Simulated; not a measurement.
# Tm3Si6Ru6, PBE: a self-consistent calculation at fixed positions

Program: an electronic-structure code (development build), plane waves with its own PAW datasets. The cell is a slab in vacuum. It was generated, and needn't be a real material.

## Input

Lengths are in Å, energies in eV and positions fractional. Keys for the starting density, mixing and convergence are left out.

```yaml
crystal:
  lattice:
    - [4.179296, 0.0, 0.0]
    - [0.049608, 4.177052, 0.0]
    - [0.0, 0.0, 23.377014]
  atoms:
    - { symbol: Tm, position: [0.07073, 0.059054, 0.020372] }
    - { symbol: Tm, position: [0.583431, 0.571978, 0.228076] }
    - { symbol: Tm, position: [0.074837, 0.069198, 0.435467] }
    - { symbol: Si, position: [0.541693, 0.57648, 0.077612] }
    - { symbol: Si, position: [0.061843, 0.051981, 0.2786] }
    - { symbol: Si, position: [0.56198, 0.57072, 0.485314] }
    - { symbol: Si, position: [0.049488, 0.066149, 0.184138] }
    - { symbol: Si, position: [0.578522, 0.580099, 0.377035] }
    - { symbol: Si, position: [0.10104, 0.059757, 0.58283] }
    - { symbol: Ru, position: [0.079799, 0.582764, 0.128221] }
    - { symbol: Ru, position: [0.579782, 0.06808, 0.32808] }
    - { symbol: Ru, position: [0.087709, 0.56294, 0.532616] }
    - { symbol: Ru, position: [0.579298, 0.079194, 0.125269] }
    - { symbol: Ru, position: [0.084448, 0.55413, 0.331021] }
    - { symbol: Ru, position: [0.596165, 0.05565, 0.532688] }
kpoints:
  mp_grid: { grid: [4, 4, 1], shift: [0.0, 0.0, 0.0] }
magnetization:
  spin_polarized: false
scf:
  occupations: { method: fermi_dirac }
  lower_state_search: "off"
hamiltonian:
  pseudopotentials: { kind: paw }
  xc: pbe
basis:
  ecutwfc: 420
```

## Result

- Free energy: -77829.0849 eV per cell, -5188.6057 eV per atom (its zero depends on the PAW datasets)
- Energy extrapolated to zero smearing: -77828.3797 eV per cell
- Valence electrons: 189
- k-points at the start of the run: 10
- Spin: not polarised

Electrons near each atom are the smooth valence density's integral over a sphere (radii in Å: Tm 1.40, Si 1.40, Ru 1.40). The spheres may overlap, only waves up to 11 Å⁻¹ are summed, and the values aren't ionic charges.

| Atom | Electrons |
|---|---|
| Tm 1 | 20.79 |
| Tm 2 | 20.89 |
| Tm 3 | 20.86 |
| Si 4 | 3.86 |
| Si 5 | 4.08 |
| Si 6 | 4.04 |
| Si 7 | 3.90 |
| Si 8 | 3.99 |
| Si 9 | 3.59 |
| Ru 10 | 15.37 |
| Ru 11 | 15.45 |
| Ru 12 | 15.40 |
| Ru 13 | 15.35 |
| Ru 14 | 15.44 |
| Ru 15 | 15.39 |

Long-wave Fourier components of the smooth valence density, as the integral over the cell of the density times exp(-iG·r), in electrons:

| h k l | d, Å | Re | Im |
|---|---|---|---|
| 0 0 1 | 23.377 | -25.1 | -89.0 |
| 0 0 2 | 11.688 | 28.0 | -16.2 |
| 0 0 3 | 7.792 | -14.5 | -9.07 |
| 0 0 4 | 5.844 | 12.8 | -26.6 |
| 0 0 5 | 4.675 | -10.1 | 18.1 |
| 1 0 0 | 4.179 | 16.8 | -7.08 |
| 0 1 0 | 4.177 | 17.2 | -5.88 |
| 1 0 1 | 4.114 | 3.59 | 7.54 |
| 1 0 -1 | 4.114 | -5.58 | -5.97 |
| 0 1 1 | 4.112 | 3.47 | 8.69 |
| 0 1 -1 | 4.112 | -3.39 | -6.11 |
| 1 0 2 | 3.935 | 42.1 | -10.3 |
| 1 0 -2 | 3.935 | 31.8 | -28.8 |
| 0 1 2 | 3.933 | 44.4 | -7.58 |

This state isn't known to be the ground state. Spin polarisation was switched off, and a magnetic state may lie much lower.
